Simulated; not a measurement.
# ZnIn2Te4, r2SCAN: a self-consistent calculation at fixed positions

Program: an electronic-structure code (development build), plane waves with its own PAW datasets. The cell is a known structure type with other elements put in, at an estimated volume. It was generated, and needn't be a real material.

## Input

Lengths are in Å, energies in eV and positions fractional. Keys for the starting density, mixing and convergence are left out.

```yaml
crystal:
  lattice:
    - [0.0, 6.181047, 0.0]
    - [6.181047, 0.0, 0.0]
    - [3.090523, 3.090523, -6.176564]
  atoms:
    - { symbol: Zn, position: [0.0, 0.0, 0.0] }
    - { symbol: In, position: [0.5, 0.5, 0.0] }
    - { symbol: In, position: [0.75, 0.25, 0.5] }
    - { symbol: Te, position: [0.37, 0.39, 0.74] }
    - { symbol: Te, position: [0.61, 0.11, 0.26] }
    - { symbol: Te, position: [0.89, 0.87, 0.74] }
    - { symbol: Te, position: [0.13, 0.63, 0.26] }
kpoints:
  mp_grid: { grid: [3, 3, 3], shift: [0.0, 0.0, 0.5] }
magnetization:
  spin_polarized: false
scf:
  occupations: { method: fermi_dirac }
  lower_state_search: "off"
hamiltonian:
  pseudopotentials: { kind: paw }
  xc: r2scan
basis:
  ecutwfc: 500
```

## Result

- Free energy: -42531.7985 eV per cell, -6075.9712 eV per atom (its zero depends on the PAW datasets)
- Energy extrapolated to zero smearing: -42531.7985 eV per cell
- Valence electrons: 102
- k-points at the start of the run: 6
- Spin: not polarised

Electrons near each atom are the smooth valence density's integral over a sphere (radii in Å: Zn 1.40, In 1.40, Te 1.40). The spheres may overlap, only waves up to 11 Å⁻¹ are summed, and the values aren't ionic charges.

| Atom | Electrons |
|---|---|
| Zn 1 | 11.12 |
| In 2 | 11.57 |
| In 3 | 11.56 |
| Te 4 | 14.18 |
| Te 5 | 14.18 |
| Te 6 | 14.18 |
| Te 7 | 14.18 |

Long-wave Fourier components of the smooth valence density, as its integral over the cell times exp(-iG·r), in electrons:

| h k l | d, Å | Re | Im |
|---|---|---|---|
| 0 0 1 | 6.177 | 7.30 | 0.00 |
| 0 1 1 | 5.528 | -0.14 | 8.17 |
| 1 0 1 | 5.528 | -0.14 | -8.17 |
| 0 1 0 | 5.528 | -0.14 | -8.17 |
| 1 0 0 | 5.528 | -0.14 | 8.17 |
| 1 1 1 | 4.371 | 9.55 | 0.00 |
| 1 -1 0 | 4.371 | 9.55 | 0.00 |
| 1 1 0 | 3.568 | 26.4 | 42.9 |
| 1 1 2 | 3.568 | 26.4 | -42.9 |
| 1 -1 1 | 3.568 | 26.4 | 42.9 |
| 1 -1 -1 | 3.568 | 26.4 | -42.9 |
| 0 1 2 | 3.427 | 0.66 | -9.88 |
| 0 1 -1 | 3.427 | 0.66 | 9.88 |
| 1 0 2 | 3.427 | 0.66 | 9.88 |

This state isn't known to be the ground state.
